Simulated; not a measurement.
# Sn2F6, a composed functional: a self-consistent calculation at fixed positions

Program: an electronic-structure code (development build), plane waves with its own PAW datasets. The cell is a known structure type with other elements put in, at an estimated volume. It was generated, and needn't be a real material.

## Input

Lengths are in Å, energies in eV and positions fractional. Keys for the starting density, mixing and convergence are left out.

```yaml
crystal:
  lattice:
    - [2.424975, 3.65461, 0.0]
    - [2.424975, -3.65461, 0.0]
    - [0.0, 0.0, -7.113261]
  atoms:
    - { symbol: Sn, position: [0.2138, 0.7862, 0.75] }
    - { symbol: Sn, position: [0.7862, 0.2138, 0.25] }
    - { symbol: F, position: [0.6004, 0.7056, 0.75] }
    - { symbol: F, position: [0.7056, 0.6004, 0.25] }
    - { symbol: F, position: [0.0338, 0.4458, 0.9315] }
    - { symbol: F, position: [0.0338, 0.4458, 0.5685] }
    - { symbol: F, position: [0.4458, 0.0338, 0.0685] }
    - { symbol: F, position: [0.4458, 0.0338, 0.4315] }
kpoints:
  mp_grid: { grid: [5, 5, 3], shift: [0.0, 0.0, 0.5] }
magnetization:
  spin_polarized: false
scf:
  occupations: { method: fermi_dirac }
  lower_state_search: "off"
hamiltonian:
  pseudopotentials: { kind: paw }
  xc: { exchange: r2scan, correlation: pbe }
basis:
  ecutwfc: 500
```

## Result

- Free energy: -16935.0753 eV per cell, -2116.8844 eV per atom (its zero depends on the PAW datasets)
- Energy extrapolated to zero smearing: -16935.0150 eV per cell
- Valence electrons: 70
- k-points at the start of the run: 18
- Spin: not polarised

Electrons near each atom are the smooth valence density's integral over a sphere (radii in Å: Sn 1.40, F 0.96). The spheres may overlap, only waves up to 11 Å⁻¹ are summed, and the values aren't ionic charges.

| Atom | Electrons |
|---|---|
| Sn 1 | 12.70 |
| Sn 2 | 12.70 |
| F 3 | 6.80 |
| F 4 | 6.80 |
| F 5 | 6.79 |
| F 6 | 6.79 |
| F 7 | 6.79 |
| F 8 | 6.79 |

Long-wave Fourier components of the smooth valence density, as its integral over the cell times exp(-iG·r), in electrons:

| h k l | d, Å | Re | Im |
|---|---|---|---|
| 0 1 0 | 4.041 | -1.87 | 2.81 |
| 1 0 0 | 4.041 | -1.87 | 2.81 |
| 1 -1 0 | 3.655 | -27.4 | 0.00 |
| 0 0 2 | 3.557 | -14.5 | 0.00 |
| 0 1 1 | 3.514 | -19.0 | -6.29 |
| 0 1 -1 | 3.514 | 19.0 | 6.29 |
| 1 0 1 | 3.514 | 19.0 | 6.29 |
| 1 0 -1 | 3.514 | -19.0 | -6.29 |
| 1 -1 1 | 3.251 | -4.52 | 0.00 |
| 1 -1 -1 | 3.251 | 4.52 | 0.00 |
| 0 1 2 | 2.670 | 2.36 | -11.6 |
| 0 1 -2 | 2.670 | 2.36 | -11.6 |
| 1 0 2 | 2.670 | 2.36 | -11.6 |
| 1 0 -2 | 2.670 | 2.36 | -11.6 |

This state isn't known to be the ground state.
